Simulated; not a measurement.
# Ir3S4, LDA with spin-orbit coupling: a self-consistent calculation at fixed positions

Program: an electronic-structure code (development build), plane waves with its own PAW datasets. The cell is a known structure type with other elements put in, at an estimated volume. It was generated, and needn't be a real material.

## Input

Lengths are in Å, energies in eV and positions fractional. Keys for the starting density, mixing and convergence are left out.

```yaml
crystal:
  lattice:
    - [0.0, 3.49695969, 0.0]
    - [6.10683343, 0.0, 0.0]
    - [-2.86785607, 1.74847934, -5.68353316]
  atoms:
    - { symbol: Ir, position: [0.5, 0.5, 0.0], spin: 1, spin_axis: [-0.4344, 0.26485, -0.8609] }
    - { symbol: Ir, position: [0.24, 0.782, 0.52], spin: 1, spin_axis: [-0.4344, 0.26485, -0.8609] }
    - { symbol: Ir, position: [0.76, 0.218, 0.48], spin: 1, spin_axis: [-0.4344, 0.26485, -0.8609] }
    - { symbol: S, position: [0.866, 0.47, 0.268] }
    - { symbol: S, position: [0.134, 0.53, 0.732] }
    - { symbol: S, position: [0.379, 0.95, 0.242] }
    - { symbol: S, position: [0.621, 0.05, 0.758] }
kpoints:
  mp_grid: { grid: [5, 4, 3], shift: [0.0, 0.0, 0.5] }
magnetization:
  noncollinear: true
  spin_orbit: true
scf:
  occupations: { method: fermi_dirac }
hamiltonian:
  pseudopotentials: { kind: paw_fr }
  xc: lda
basis:
  ecutwfc: 420
```

## Result

- Free energy: -38560.9198 eV per cell, -5508.7028 eV per atom (its zero depends on the PAW datasets)
- Energy extrapolated to zero smearing: -38560.8500 eV per cell
- Valence electrons: 75
- k-points at the start of the run: 31
- Spin: spinor wavefunctions, with every site's spin moment under 0.01 μB

Electrons near each atom are the smooth valence density's integral over a sphere (radii in Å: Ir 1.40, S 1.32). The spheres may overlap, only waves up to 11 Å⁻¹ are summed, and the values aren't ionic charges.

| Atom | Electrons |
|---|---|
| Ir 1 | 15.96 |
| Ir 2 | 16.04 |
| Ir 3 | 16.04 |
| S 4 | 5.41 |
| S 5 | 5.41 |
| S 6 | 5.46 |
| S 7 | 5.46 |

Long-wave Fourier components of the smooth valence density, as its integral over the cell times exp(-iG·r), in electrons:

| h k l | d, Å | Re | Im |
|---|---|---|---|
| 0 0 1 | 5.684 | -14.8 | 0.00 |
| 0 1 0 | 5.452 | -8.79 | 0.00 |
| 0 1 -1 | 5.306 | -15.9 | 0.00 |
| 1 0 0 | 3.342 | -9.86 | 0.00 |
| 1 0 1 | 3.342 | -9.86 | 0.00 |
| 0 1 1 | 3.267 | -16.0 | 0.00 |
| 0 1 -2 | 3.173 | -11.8 | 0.00 |
| 0 2 -1 | 3.052 | 24.2 | 0.00 |
| 1 1 0 | 3.034 | 24.7 | 0.00 |
| 1 -1 1 | 3.034 | 24.7 | 0.00 |
| 0 0 2 | 2.842 | 18.7 | 0.00 |
| 0 2 0 | 2.726 | -0.17 | 0.00 |
| 1 -1 0 | 2.695 | -15.2 | 0.00 |
| 1 1 1 | 2.695 | -15.2 | 0.00 |

This state isn't known to be the ground state.
